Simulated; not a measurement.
# La4Ni3O8, PBE: a self-consistent calculation at fixed positions

Program: an electronic-structure code (development build), plane waves with its own PAW datasets. The cell is strained, with displaced atoms. It was generated, and needn't be a real material.

## Input

Lengths are in Å, energies in eV and positions fractional. Keys for the starting density, mixing and convergence are left out.

```yaml
crystal:
  lattice:
    - [-0.008137, 4.109321, -0.044816]
    - [4.039923, -0.008137, -0.028234]
    - [2.108702, 2.197911, -13.242146]
  atoms:
    - { symbol: La, position: [0.40145, 0.410784, 0.140213] }
    - { symbol: La, position: [0.61555, 0.55473, 0.869806] }
    - { symbol: La, position: [0.306157, 0.353193, 0.381752] }
    - { symbol: La, position: [0.742205, 0.710224, 0.591061] }
    - { symbol: Ni, position: [0.982547, 0.05708, 0.981861] }
    - { symbol: Ni, position: [0.078166, 0.141652, 0.755329] }
    - { symbol: Ni, position: [0.872709, 0.802508, 0.248796] }
    - { symbol: O, position: [0.482775, 0.947897, 0.998209] }
    - { symbol: O, position: [0.998585, 0.46229, 0.000403] }
    - { symbol: O, position: [0.615631, 0.115664, 0.748207] }
    - { symbol: O, position: [0.126365, 0.613136, 0.743945] }
    - { symbol: O, position: [0.425111, 0.860404, 0.245008] }
    - { symbol: O, position: [0.895537, 0.389321, 0.227313] }
    - { symbol: O, position: [0.761692, 0.275251, 0.48171] }
    - { symbol: O, position: [0.262072, 0.733329, 0.502314] }
kpoints:
  mp_grid: { grid: [5, 5, 2], shift: [0.5, 0.0, 0.0] }
magnetization:
  spin_polarized: false
scf:
  occupations: { method: fermi_dirac }
  lower_state_search: "off"
hamiltonian:
  pseudopotentials: { kind: paw }
  xc: pbe
basis:
  ecutwfc: 420
```

## Result

- Free energy: -47072.3125 eV per cell, -3138.1542 eV per atom (its zero depends on the PAW datasets)
- Energy extrapolated to zero smearing: -47072.2167 eV per cell
- Valence electrons: 146
- k-points at the start of the run: 26
- Spin: not polarised

Electrons near each atom are the smooth valence density's integral over a sphere (radii in Å: La 1.40, Ni 1.38, O 0.95). The spheres may overlap, only waves up to 11 Å⁻¹ are summed, and the values aren't ionic charges.

| Atom | Electrons |
|---|---|
| La 1 | 8.34 |
| La 2 | 8.23 |
| La 3 | 8.26 |
| La 4 | 8.22 |
| Ni 5 | 18.13 |
| Ni 6 | 17.83 |
| Ni 7 | 18.27 |
| O 8 | 5.60 |
| O 9 | 5.71 |
| O 10 | 5.61 |
| O 11 | 5.63 |
| O 12 | 5.69 |
| O 13 | 5.77 |
| O 14 | 5.64 |
| O 15 | 5.67 |

Long-wave Fourier components of the smooth valence density, as its integral over the cell times exp(-iG·r), in electrons:

| h k l | d, Å | Re | Im |
|---|---|---|---|
| 0 0 1 | 13.202 | 16.4 | -0.28 |
| 0 0 2 | 6.601 | -14.8 | 4.30 |
| 0 0 3 | 4.401 | 4.91 | 5.68 |
| 1 0 1 | 4.073 | 18.3 | 7.58 |
| 1 0 0 | 4.046 | 26.6 | 6.36 |
| 0 1 1 | 4.002 | 28.7 | 0.76 |
| 0 1 0 | 3.985 | 10.6 | -1.75 |
| 1 0 2 | 3.755 | -4.44 | 0.74 |
| 1 0 -1 | 3.692 | 3.99 | -5.04 |
| 0 1 2 | 3.691 | 6.32 | -3.32 |
| 0 1 -1 | 3.652 | -4.68 | -15.4 |
| 0 0 4 | 3.301 | 60.7 | 9.27 |
| 1 0 3 | 3.278 | -11.5 | 0.39 |
| 0 1 3 | 3.231 | -16.4 | -2.63 |

This state isn't known to be the ground state.
